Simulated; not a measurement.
# SeSrGaH, PBE: a self-consistent calculation at fixed positions

Program: an electronic-structure code (development build), plane waves with its own PAW datasets. The cell is a known structure type with other elements put in, then strained and with its atoms displaced. It was generated, and needn't be a real material.

## Input

Lengths are in Å, energies in eV and positions fractional. Keys for the starting density, mixing and convergence are left out.

```yaml
crystal:
  lattice:
    - [2.26275, 3.876482, 0.011579]
    - [-2.24309, 3.865131, 0.015232]
    - [-0.004373, 0.018533, 5.287662]
  atoms:
    - { symbol: Se, position: [0.335253, 0.339261, 0.469471] }
    - { symbol: Sr, position: [0.022718, 0.035093, 0.048001] }
    - { symbol: Ga, position: [0.647903, 0.624823, 0.539737] }
    - { symbol: H, position: [0.58646, 0.735823, 0.879342] }
kpoints:
  mp_grid: { grid: [5, 5, 4], shift: [0.0, 0.0, 0.0] }
magnetization:
  spin_polarized: false
scf:
  occupations: { method: fermi_dirac }
  lower_state_search: "off"
hamiltonian:
  pseudopotentials: { kind: paw }
  xc: pbe
basis:
  ecutwfc: 420
```

## Result

- Free energy: -12813.9577 eV per cell, -3203.4894 eV per atom (its zero depends on the PAW datasets)
- Energy extrapolated to zero smearing: -12813.9366 eV per cell
- Valence electrons: 40
- k-points at the start of the run: 51
- Spin: not polarised

Electrons near each atom are the smooth valence density's integral over a sphere (radii in Å: Se 1.40, Sr 1.40, Ga 1.40, H 0.66). The spheres may overlap, only waves up to 11 Å⁻¹ are summed, and the values aren't ionic charges.

| Atom | Electrons |
|---|---|
| Se 1 | 15.05 |
| Sr 2 | 7.96 |
| Ga 3 | 12.05 |
| H 4 | 0.64 |

Long-wave Fourier components of the smooth valence density, as its integral over the cell times exp(-iG·r), in electrons:

| h k l | d, Å | Re | Im |
|---|---|---|---|
| 0 0 1 | 5.288 | -17.1 | -1.49 |
| 1 0 0 | 3.903 | -7.45 | -2.96 |
| 0 1 0 | 3.886 | -8.23 | -3.81 |
| 1 1 0 | 3.871 | -2.06 | -1.90 |
| 1 0 1 | 3.143 | 11.0 | -0.24 |
| 0 1 1 | 3.139 | 12.5 | 0.62 |
| 1 0 -1 | 3.137 | 19.1 | 4.01 |
| 1 1 1 | 3.134 | 14.5 | -3.97 |
| 0 1 -1 | 3.124 | 20.9 | 4.42 |
| 1 1 -1 | 3.113 | 6.25 | -2.15 |
| 0 0 2 | 2.644 | 19.8 | -1.85 |
| 1 -1 0 | 2.253 | 19.6 | -0.19 |
| 2 1 0 | 2.244 | 18.4 | 1.91 |
| 1 2 0 | 2.234 | 17.7 | 1.93 |

This state isn't known to be the ground state.
